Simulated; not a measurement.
# GdCd12, r2SCAN: a self-consistent calculation at fixed positions

Program: an electronic-structure code (development build), plane waves with its own PAW datasets. The cell is a known structure type with other elements put in, then strained and with its atoms displaced. It was generated, and needn't be a real material.

## Input

Lengths are in Å, energies in eV and positions fractional. Keys for the starting density, mixing and convergence are left out.

```yaml
crystal:
  lattice:
    - [0.074299, 0.03998, 5.643007]
    - [5.041583, -5.093673, 2.852449]
    - [4.893822, 5.020212, -2.718456]
  atoms:
    - { symbol: Gd, position: [0.96664, 0.985764, 0.031429] }
    - { symbol: Cd, position: [0.00078, 0.376321, 0.319764] }
    - { symbol: Cd, position: [0.358349, 0.652261, 0.361646] }
    - { symbol: Cd, position: [0.975674, 0.610915, 0.625183] }
    - { symbol: Cd, position: [0.64307, 0.335191, 0.620563] }
    - { symbol: Cd, position: [0.440842, 0.780253, 0.781406] }
    - { symbol: Cd, position: [0.37017, 0.192114, 0.794573] }
    - { symbol: Cd, position: [0.448452, 0.248156, 0.209322] }
    - { symbol: Cd, position: [0.791917, 0.767394, 0.220682] }
    - { symbol: Cd, position: [0.526898, 0.98214, 0.514916] }
    - { symbol: Cd, position: [0.528496, 0.481808, 0.015668] }
    - { symbol: Cd, position: [0.997987, 0.031171, 0.549246] }
    - { symbol: Cd, position: [0.072981, 0.468907, 0.97381] }
kpoints:
  mp_grid: { grid: [4, 3, 3], shift: [0.5, 0.0, 0.5] }
magnetization:
  spin_polarized: false
scf:
  occupations: { method: gaussian, width: 0.0221 }
  lower_state_search: standard
hamiltonian:
  pseudopotentials: { kind: paw }
  xc: r2scan
basis:
  ecutwfc: 500
```

## Result

- Free energy: -108555.4449 eV per cell, -8350.4188 eV per atom (its zero depends on the PAW datasets)
- Energy extrapolated to zero smearing: -108555.4445 eV per cell
- Valence electrons: 258
- k-points at the start of the run: 18
- Spin: not polarised

Electrons near each atom are the smooth valence density's integral over a sphere (radii in Å: Gd 1.40, Cd 1.40). The spheres may overlap, only waves up to 11 Å⁻¹ are summed, and the values aren't ionic charges.

| Atom | Electrons |
|---|---|
| Gd 1 | 15.80 |
| Cd 2 | 18.85 |
| Cd 3 | 18.78 |
| Cd 4 | 18.77 |
| Cd 5 | 18.81 |
| Cd 6 | 18.77 |
| Cd 7 | 18.94 |
| Cd 8 | 18.95 |
| Cd 9 | 18.83 |
| Cd 10 | 18.87 |
| Cd 11 | 18.95 |
| Cd 12 | 18.90 |
| Cd 13 | 19.02 |

Long-wave Fourier components of the smooth valence density, as its integral over the cell times exp(-iG·r), in electrons:

| h k l | d, Å | Re | Im |
|---|---|---|---|
| 0 1 0 | 7.153 | -19.2 | -6.88 |
| 0 0 1 | 7.047 | -13.1 | 0.17 |
| 0 1 -1 | 5.076 | -25.2 | -19.1 |
| 0 1 1 | 4.966 | -19.7 | 7.05 |
| 1 1 0 | 4.963 | -13.1 | 15.6 |
| 1 0 0 | 4.962 | -14.0 | -3.39 |
| 1 1 -1 | 4.901 | -14.0 | 6.24 |
| 1 0 -1 | 4.850 | -11.0 | 2.60 |
| 0 2 0 | 3.576 | 4.63 | 6.61 |
| 1 0 1 | 3.558 | 6.37 | -20.7 |
| 1 2 0 | 3.543 | 23.9 | 2.90 |
| 1 -1 0 | 3.542 | 2.58 | -4.09 |
| 1 2 -1 | 3.539 | 0.12 | -0.75 |
| 1 1 1 | 3.539 | 10.3 | 13.7 |

This state isn't known to be the ground state.
